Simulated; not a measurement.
# Fe9Gd3, BLYP: a self-consistent calculation at fixed positions

Program: an electronic-structure code (development build), plane waves with its own PAW datasets. The cell matches entry 2310315 of the Crystallography Open Database, at 1.032 times its volume per atom.

## Input

Lengths are in Å, energies in eV and positions fractional. Keys for the starting density, mixing and convergence are left out.

```yaml
crystal:
  lattice:
    - [5.20202, 0.0, 0.0]
    - [-2.60101, 1.501694, 8.292785]
    - [2.60101, -4.505082, 0.0]
  atoms:
    - { symbol: Fe, position: [0.595, 0.246, 0.595] }
    - { symbol: Fe, position: [0.595, 0.246, 0.056] }
    - { symbol: Fe, position: [0.056, 0.246, 0.595] }
    - { symbol: Fe, position: [0.405, 0.754, 0.405] }
    - { symbol: Fe, position: [0.944, 0.754, 0.405] }
    - { symbol: Fe, position: [0.405, 0.754, 0.944] }
    - { symbol: Fe, position: [0.334, 0.002, 0.334] }
    - { symbol: Fe, position: [0.666, 0.998, 0.666] }
    - { symbol: Gd, position: [0.0, 0.0, 0.0] }
    - { symbol: Fe, position: [0.5, 0.5, 0.5] }
    - { symbol: Gd, position: [0.142, 0.426, 0.142] }
    - { symbol: Gd, position: [0.858, 0.574, 0.858] }
kpoints:
  mp_grid: { grid: [4, 2, 4], shift: [0.5, 0.0, 0.5] }
magnetization:
  spin_polarized: false
scf:
  occupations: { method: fermi_dirac }
  lower_state_search: "off"
hamiltonian:
  pseudopotentials: { kind: paw }
  xc: blyp
basis:
  ecutwfc: 420
```

## Result

- Free energy: -68431.6759 eV per cell, -5702.6397 eV per atom (its zero depends on the PAW datasets)
- Energy extrapolated to zero smearing: -68430.5385 eV per cell
- Valence electrons: 198
- k-points at the start of the run: 12
- Spin: not polarised

Electrons near each atom are the smooth valence density's integral over a sphere (radii in Å: Fe 1.40, Gd 1.40). The spheres may overlap, only waves up to 11 Å⁻¹ are summed, and the values aren't ionic charges.

| Atom | Electrons |
|---|---|
| Fe 1 | 15.75 |
| Fe 2 | 15.75 |
| Fe 3 | 15.75 |
| Fe 4 | 15.75 |
| Fe 5 | 15.75 |
| Fe 6 | 15.75 |
| Fe 7 | 15.70 |
| Fe 8 | 15.70 |
| Gd 9 | 15.87 |
| Fe 10 | 15.61 |
| Gd 11 | 16.01 |
| Gd 12 | 16.01 |

Long-wave Fourier components of the smooth valence density, as its integral over the cell times exp(-iG·r), in electrons:

| h k l | d, Å | Re | Im |
|---|---|---|---|
| 0 1 0 | 8.293 | 4.48 | 0.00 |
| 1 -1 1 | 4.433 | -15.9 | 0.00 |
| 1 0 0 | 4.433 | -15.9 | 0.00 |
| 0 0 1 | 4.433 | -15.9 | 0.00 |
| 1 -1 0 | 4.236 | -13.5 | 0.00 |
| 1 0 1 | 4.236 | -13.5 | 0.00 |
| 0 1 -1 | 4.236 | -13.5 | 0.00 |
| 0 2 0 | 4.146 | -10.8 | 0.00 |
| 1 -2 1 | 3.648 | 8.93 | 0.00 |
| 1 1 0 | 3.648 | 8.93 | 0.00 |
| 0 1 1 | 3.648 | 8.93 | 0.00 |
| 1 -2 0 | 3.340 | -1.71 | 0.00 |
| 0 2 -1 | 3.340 | -1.71 | 0.00 |
| 1 1 1 | 3.340 | -1.71 | 0.00 |

A later search on this cell and these settings reached a state 4.3 meV per atom lower, so the state above isn't the ground state.
